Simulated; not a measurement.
# CNH3, a composed functional: a self-consistent calculation at fixed positions

Program: an electronic-structure code (development build), plane waves with its own PAW datasets. The system is an isolated atom, molecule or cluster in a periodic box.

## Input

Lengths are in Å, energies in eV and positions fractional. Keys for the starting density, mixing and convergence are left out.

```yaml
crystal:
  lattice:
    - [10.706721, 0.0, 0.0]
    - [0.0, 11.946599, 0.0]
    - [0.0, 0.0, 9.506016]
  atoms:
    - { symbol: C, position: [0.520448379, 0.548075767, 0.505668359] }
    - { symbol: "N", position: [0.573050512, 0.451333223, 0.479940462] }
    - { symbol: H, position: [0.422248281, 0.550571541, 0.524417528] }
    - { symbol: H, position: [0.577751719, 0.621574763, 0.506992702] }
    - { symbol: H, position: [0.519159381, 0.378425237, 0.475582472] }
kpoints:
  mp_grid: { grid: [1, 1, 1], shift: [0.0, 0.0, 0.0] }
magnetization:
  spin_polarized: false
scf:
  occupations: { method: fermi_dirac }
  lower_state_search: "off"
hamiltonian:
  pseudopotentials: { kind: paw }
  xc:
    exchange: { pbe: { weight: 1.0, kappa: 1.003, mu: 0.1308 } }
    correlation: { pbe: { weight: 1.0, beta: 0.0508 } }
basis:
  ecutwfc: 420
```

## Result

- Free energy: -672.5815 eV per cell, -134.5163 eV per atom (its zero depends on the PAW datasets)
- Energy extrapolated to zero smearing: -672.5815 eV per cell
- Valence electrons: 12
- k-points at the start of the run: 1
- Spin: not polarised

Electrons near each atom are the smooth valence density's integral over a sphere (radii in Å: C 1.06, N 1.02, H 0.66). The spheres may overlap, only waves up to 11 Å⁻¹ are summed, and the values aren't ionic charges.

| Atom | Electrons |
|---|---|
| C 1 | 4.69 |
| N 2 | 5.26 |
| H 3 | 0.90 |
| H 4 | 0.89 |
| H 5 | 0.91 |

Long-wave Fourier components of the smooth valence density, as its integral over the cell times exp(-iG·r), in electrons:

| h k l | d, Å | Re | Im |
|---|---|---|---|
| 0 1 0 | 11.947 | -10.7 | -0.08 |
| 1 0 0 | 10.707 | -10.7 | 2.91 |
| 0 0 1 | 9.506 | -11.3 | -0.47 |
| 1 1 0 | 7.973 | 10.0 | -2.59 |
| 1 -1 0 | 7.973 | 9.08 | -2.59 |
| 0 1 1 | 7.439 | 9.75 | 0.48 |
| 0 1 -1 | 7.439 | 10.5 | -0.35 |
| 1 0 1 | 7.109 | 10.5 | -2.36 |
| 1 0 -1 | 7.109 | 9.79 | -3.14 |
| 1 1 1 | 6.109 | -9.48 | 2.00 |
| 1 1 -1 | 6.109 | -9.52 | 2.89 |
| 1 -1 1 | 6.109 | -9.23 | 2.18 |
| 1 -1 -1 | 6.109 | -7.95 | 2.69 |
| 0 2 0 | 5.973 | 7.50 | 0.21 |

This state isn't known to be the ground state.
